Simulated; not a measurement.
# Al2Fe2F8, r2SCAN: a self-consistent calculation at fixed positions

Program: an electronic-structure code (development build), plane waves with its own PAW datasets. The cell is disordered. It was generated, and needn't be a real material.

## Input

Lengths are in Å, energies in eV and positions fractional. Keys for the starting density, mixing and convergence are left out.

```yaml
crystal:
  lattice:
    - [4.571011, 0.205719, 0.19772]
    - [0.012891, 5.311505, -0.335805]
    - [-0.244649, 1.423238, 5.234987]
  atoms:
    - { symbol: Al, position: [0.098804, 0.126845, 0.437674] }
    - { symbol: Al, position: [0.093847, 0.72376, 0.854658] }
    - { symbol: Fe, position: [0.921278, 0.213496, 0.931864] }
    - { symbol: Fe, position: [0.511514, 0.479715, 0.209398] }
    - { symbol: F, position: [0.490529, 0.883915, 0.607252] }
    - { symbol: F, position: [0.643739, 0.592621, 0.785935] }
    - { symbol: F, position: [0.633386, 0.03881, 0.310904] }
    - { symbol: F, position: [0.233892, 0.70863, 0.459381] }
    - { symbol: F, position: [0.844276, 0.545312, 0.513897] }
    - { symbol: F, position: [0.641978, 0.190982, 0.578977] }
    - { symbol: F, position: [0.851962, 0.797881, 0.200096] }
    - { symbol: F, position: [0.41896, 0.248502, 0.834598] }
kpoints:
  mp_grid: { grid: [4, 4, 4], shift: [0.0, 0.5, 0.0] }
magnetization:
  spin_polarized: false
scf:
  occupations: { method: fermi_dirac }
  lower_state_search: "off"
hamiltonian:
  pseudopotentials: { kind: paw }
  xc: r2scan
basis:
  ecutwfc: 500
```

## Result

- Free energy: -16505.9434 eV per cell, -1375.4953 eV per atom (its zero depends on the PAW datasets)
- Energy extrapolated to zero smearing: -16505.7408 eV per cell
- Valence electrons: 94
- k-points at the start of the run: 32
- Spin: not polarised

Electrons near each atom are the smooth valence density's integral over a sphere (radii in Å: Al 1.40, Fe 1.40, F 0.96). The spheres may overlap, only waves up to 11 Å⁻¹ are summed, and the values aren't ionic charges.

| Atom | Electrons |
|---|---|
| Al 1 | 1.64 |
| Al 2 | 1.66 |
| Fe 3 | 15.05 |
| Fe 4 | 14.93 |
| F 5 | 6.73 |
| F 6 | 6.69 |
| F 7 | 6.72 |
| F 8 | 6.70 |
| F 9 | 6.69 |
| F 10 | 6.72 |
| F 11 | 6.68 |
| F 12 | 6.66 |

Long-wave Fourier components of the smooth valence density, as its integral over the cell times exp(-iG·r), in electrons:

| h k l | d, Å | Re | Im |
|---|---|---|---|
| 0 0 1 | 5.320 | -3.22 | -1.36 |
| 0 1 0 | 5.209 | -7.74 | -6.98 |
| 1 0 0 | 4.575 | -15.3 | 20.9 |
| 0 1 1 | 4.162 | 8.13 | -11.3 |
| 1 1 0 | 3.515 | 11.8 | -0.22 |
| 1 0 -1 | 3.470 | 8.37 | -1.55 |
| 1 0 1 | 3.468 | 10.8 | 5.66 |
| 0 1 -1 | 3.397 | -11.7 | -20.4 |
| 1 -1 0 | 3.365 | 0.35 | 0.67 |
| 1 1 1 | 3.133 | 23.3 | -12.8 |
| 1 -1 -1 | 3.027 | 20.4 | 17.4 |
| 1 1 -1 | 2.766 | -6.35 | 0.80 |
| 1 -1 1 | 2.691 | 18.9 | -1.22 |
| 0 0 2 | 2.660 | -3.73 | 2.58 |

This state isn't known to be the ground state.
